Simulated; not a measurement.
# F6Cs2Co, HSE06: a self-consistent calculation at fixed positions

Program: an electronic-structure code (development build), plane waves with its own PAW datasets. The cell is a known structure type with other elements put in, at an estimated volume. It was generated, and needn't be a real material.

## Input

Lengths are in Å, energies in eV and positions fractional. Keys for the starting density, mixing and convergence are left out.

```yaml
crystal:
  lattice:
    - [0.0, 4.270073, 4.270073]
    - [4.270073, 0.0, 4.270073]
    - [4.270073, 4.270073, 0.0]
  atoms:
    - { symbol: F, position: [0.805, 0.195, 0.195] }
    - { symbol: F, position: [0.195, 0.805, 0.195] }
    - { symbol: F, position: [0.195, 0.805, 0.805] }
    - { symbol: F, position: [0.805, 0.195, 0.805] }
    - { symbol: F, position: [0.195, 0.195, 0.805] }
    - { symbol: F, position: [0.805, 0.805, 0.195] }
    - { symbol: Cs, position: [0.25, 0.25, 0.25] }
    - { symbol: Cs, position: [0.75, 0.75, 0.75] }
    - { symbol: Co, position: [0.0, 0.0, 0.0] }
kpoints:
  mp_grid: { grid: [2, 2, 2], shift: [0, 0, 0] }
magnetization:
  spin_polarized: false
scf:
  occupations: { method: fermi_dirac }
hamiltonian:
  pseudopotentials: { kind: paw }
  xc: hse06
basis:
  ecutwfc: 420
```

## Result

The hybrid ran on the mesh above. Its free energy and density were then corrected to a 4×4×4 mesh, by adding the change that a PBE run showed between the two meshes.

- Free energy: -21326.2382 eV per cell, -2369.5820 eV per atom (its zero depends on the PAW datasets)
- Valence electrons: 77
- k-points at the start of the run: 3
- Spin: not polarised

Electrons near each atom are the smooth valence density's integral over a sphere (radii in Å: F 0.96, Cs 1.40, Co 1.39). The spheres may overlap, only waves up to 11 Å⁻¹ are summed, and the values aren't ionic charges.

| Atom | Electrons |
|---|---|
| F 1 | 6.84 |
| F 2 | 6.84 |
| F 3 | 6.84 |
| F 4 | 6.84 |
| F 5 | 6.84 |
| F 6 | 6.84 |
| Cs 7 | 6.73 |
| Cs 8 | 6.73 |
| Co 9 | 21.64 |

Long-wave Fourier components of the smooth valence density, as its integral over the cell times exp(-iG·r), in electrons:

| h k l | d, Å | Re | Im |
|---|---|---|---|
| 0 0 1 | 4.931 | 27.8 | 0.00 |
| 0 1 0 | 4.931 | 27.8 | 0.00 |
| 1 0 0 | 4.931 | 27.8 | 0.00 |
| 1 1 1 | 4.931 | 27.8 | 0.00 |
| 0 1 1 | 4.270 | 19.4 | 0.00 |
| 1 0 1 | 4.270 | 19.4 | 0.00 |
| 1 1 0 | 4.270 | 19.4 | 0.00 |
| 0 1 -1 | 3.019 | 12.4 | 0.00 |
| 1 0 -1 | 3.019 | 12.4 | 0.00 |
| 1 1 2 | 3.019 | 12.4 | 0.00 |
| 1 2 1 | 3.019 | 12.4 | 0.00 |
| 1 -1 0 | 3.019 | 12.4 | 0.00 |
| 2 1 1 | 3.019 | 12.4 | 0.00 |
| 0 1 2 | 2.575 | 9.43 | 0.00 |

This state isn't known to be the ground state.
